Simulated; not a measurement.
# Pb2SrAl2CuCd4Sb3, a composed functional: a self-consistent calculation at fixed positions

Program: an electronic-structure code (development build), plane waves with its own PAW datasets. The cell is a stack of two films. It was generated, and needn't be a real material.

## Input

Lengths are in Å, energies in eV and positions fractional. Keys for the starting density, mixing and convergence are left out.

```yaml
crystal:
  lattice:
    - [4.418517, 0.090506, 0.005749]
    - [0.090506, 4.24704, 0.045204]
    - [0.021466, 0.168796, 16.306782]
  atoms:
    - { symbol: Pb, position: [0.417364, 0.350475, 0.216759] }
    - { symbol: Pb, position: [0.355031, 0.345442, 0.035662] }
    - { symbol: Sr, position: [0.827379, 0.841182, 0.125627] }
    - { symbol: Al, position: [0.898787, 0.315457, 0.299546] }
    - { symbol: Al, position: [0.35101, 0.850713, 0.291896] }
    - { symbol: Cu, position: [0.986467, 0.009167, 0.90844] }
    - { symbol: Cd, position: [0.008919, 0.488654, 0.69708] }
    - { symbol: Cd, position: [0.490269, 0.997671, 0.696622] }
    - { symbol: Cd, position: [0.995034, 0.487079, 0.490279] }
    - { symbol: Cd, position: [0.52483, 0.028026, 0.49064] }
    - { symbol: Sb, position: [0.524231, 0.49229, 0.784058] }
    - { symbol: Sb, position: [0.50503, 0.488186, 0.404777] }
    - { symbol: Sb, position: [0.038676, 0.012042, 0.609704] }
kpoints:
  mp_grid: { grid: [4, 4, 2], shift: [0.0, 0.0, 0.5] }
magnetization:
  spin_polarized: false
scf:
  occupations: { method: fermi_dirac }
  lower_state_search: "off"
hamiltonian:
  pseudopotentials: { kind: paw }
  xc:
    exchange: { pbe: { weight: 1.0, kappa: 0.725, mu: 0.1054 } }
    correlation: pbesol
basis:
  ecutwfc: 420
```

## Result

- Free energy: -86380.2596 eV per cell, -6644.6354 eV per atom (its zero depends on the PAW datasets)
- Energy extrapolated to zero smearing: -86380.1813 eV per cell
- Valence electrons: 188
- k-points at the start of the run: 16
- Spin: not polarised

Electrons near each atom are the smooth valence density's integral over a sphere (radii in Å: Pb 1.40, Sr 1.40, Al 1.40, Cu 1.40, Cd 1.40, Sb 1.40). The spheres may overlap, only waves up to 11 Å⁻¹ are summed, and the values aren't ionic charges.

| Atom | Electrons |
|---|---|
| Pb 1 | 12.58 |
| Pb 2 | 12.04 |
| Sr 3 | 8.11 |
| Al 4 | 2.27 |
| Al 5 | 2.46 |
| Cu 6 | 17.93 |
| Cd 7 | 19.19 |
| Cd 8 | 19.22 |
| Cd 9 | 19.02 |
| Cd 10 | 19.09 |
| Sb 11 | 13.38 |
| Sb 12 | 13.71 |
| Sb 13 | 13.57 |

Long-wave Fourier components of the smooth valence density, as its integral over the cell times exp(-iG·r), in electrons:

| h k l | d, Å | Re | Im |
|---|---|---|---|
| 0 0 1 | 16.304 | -35.4 | 31.8 |
| 0 0 2 | 8.152 | 6.10 | -13.8 |
| 0 0 3 | 5.435 | -6.71 | -19.7 |
| 1 0 0 | 4.416 | -6.65 | -5.66 |
| 1 0 1 | 4.264 | 4.93 | 15.0 |
| 1 0 -1 | 4.260 | 7.67 | -22.4 |
| 0 1 0 | 4.244 | -2.72 | -19.2 |
| 0 1 1 | 4.128 | 3.68 | 14.6 |
| 0 1 -1 | 4.086 | 11.9 | -16.4 |
| 0 0 4 | 4.076 | 23.7 | 43.0 |
| 1 0 2 | 3.886 | 10.5 | -5.73 |
| 1 0 -2 | 3.879 | 22.4 | 7.26 |
| 0 1 2 | 3.797 | 13.8 | -12.4 |
| 0 1 -2 | 3.732 | 14.5 | 4.99 |

This state isn't known to be the ground state.
